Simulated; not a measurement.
# Ag2P2Eu2, r2SCAN: a self-consistent calculation at fixed positions

Program: an electronic-structure code (development build), plane waves with its own PAW datasets. The cell is strained, with displaced atoms. It was generated, and needn't be a real material.

## Input

Lengths are in Å, energies in eV and positions fractional. Keys for the starting density, mixing and convergence are left out.

```yaml
crystal:
  lattice:
    - [2.257839, 3.907691, 0.007574]
    - [-2.272059, 3.915902, 0.010007]
    - [-0.00446, 0.018608, 8.321191]
  atoms:
    - { symbol: Ag, position: [0.205335, 0.412266, 0.751242] }
    - { symbol: Ag, position: [0.724992, 0.644646, 0.286533] }
    - { symbol: P, position: [0.278572, 0.369207, 0.228819] }
    - { symbol: P, position: [0.707537, 0.650223, 0.737406] }
    - { symbol: Eu, position: [0.032911, 0.04949, 0.007165] }
    - { symbol: Eu, position: [0.001119, 0.993543, 0.510429] }
kpoints:
  mp_grid: { grid: [5, 5, 2], shift: [0.0, 0.5, 0.0] }
magnetization:
  spin_polarized: false
scf:
  occupations: { method: fermi_dirac }
  lower_state_search: standard
hamiltonian:
  pseudopotentials: { kind: paw }
  xc: r2scan
basis:
  ecutwfc: 500
```

## Result

- Free energy: -34273.8492 eV per cell, -5712.3082 eV per atom (its zero depends on the PAW datasets)
- Energy extrapolated to zero smearing: -34273.6868 eV per cell
- Valence electrons: 82
- k-points at the start of the run: 26
- Spin: not polarised

Electrons near each atom are the smooth valence density's integral over a sphere (radii in Å: Ag 1.40, P 1.39, Eu 1.40). The spheres may overlap, only waves up to 11 Å⁻¹ are summed, and the values aren't ionic charges.

| Atom | Electrons |
|---|---|
| Ag 1 | 18.54 |
| Ag 2 | 18.25 |
| P 3 | 4.59 |
| P 4 | 5.22 |
| Eu 5 | 14.68 |
| Eu 6 | 14.69 |

Long-wave Fourier components of the smooth valence density, as its integral over the cell times exp(-iG·r), in electrons:

| h k l | d, Å | Re | Im |
|---|---|---|---|
| 0 0 1 | 8.321 | -3.69 | 0.80 |
| 0 0 2 | 4.161 | -10.5 | 2.97 |
| 0 1 0 | 3.926 | -2.42 | 1.04 |
| 1 0 0 | 3.914 | 23.8 | -2.13 |
| 1 1 0 | 3.912 | -2.64 | -6.26 |
| 0 1 1 | 3.555 | 15.4 | -9.89 |
| 0 1 -1 | 3.547 | -12.8 | -3.77 |
| 1 1 1 | 3.546 | -15.2 | -3.77 |
| 1 0 1 | 3.544 | 22.3 | 0.07 |
| 1 0 -1 | 3.540 | -21.7 | -12.1 |
| 1 1 -1 | 3.534 | 16.3 | -2.17 |
| 0 1 2 | 2.860 | 32.4 | -9.90 |
| 1 1 2 | 2.856 | 39.0 | -9.73 |
| 1 0 2 | 2.853 | 11.5 | -3.74 |

This state isn't known to be the ground state.
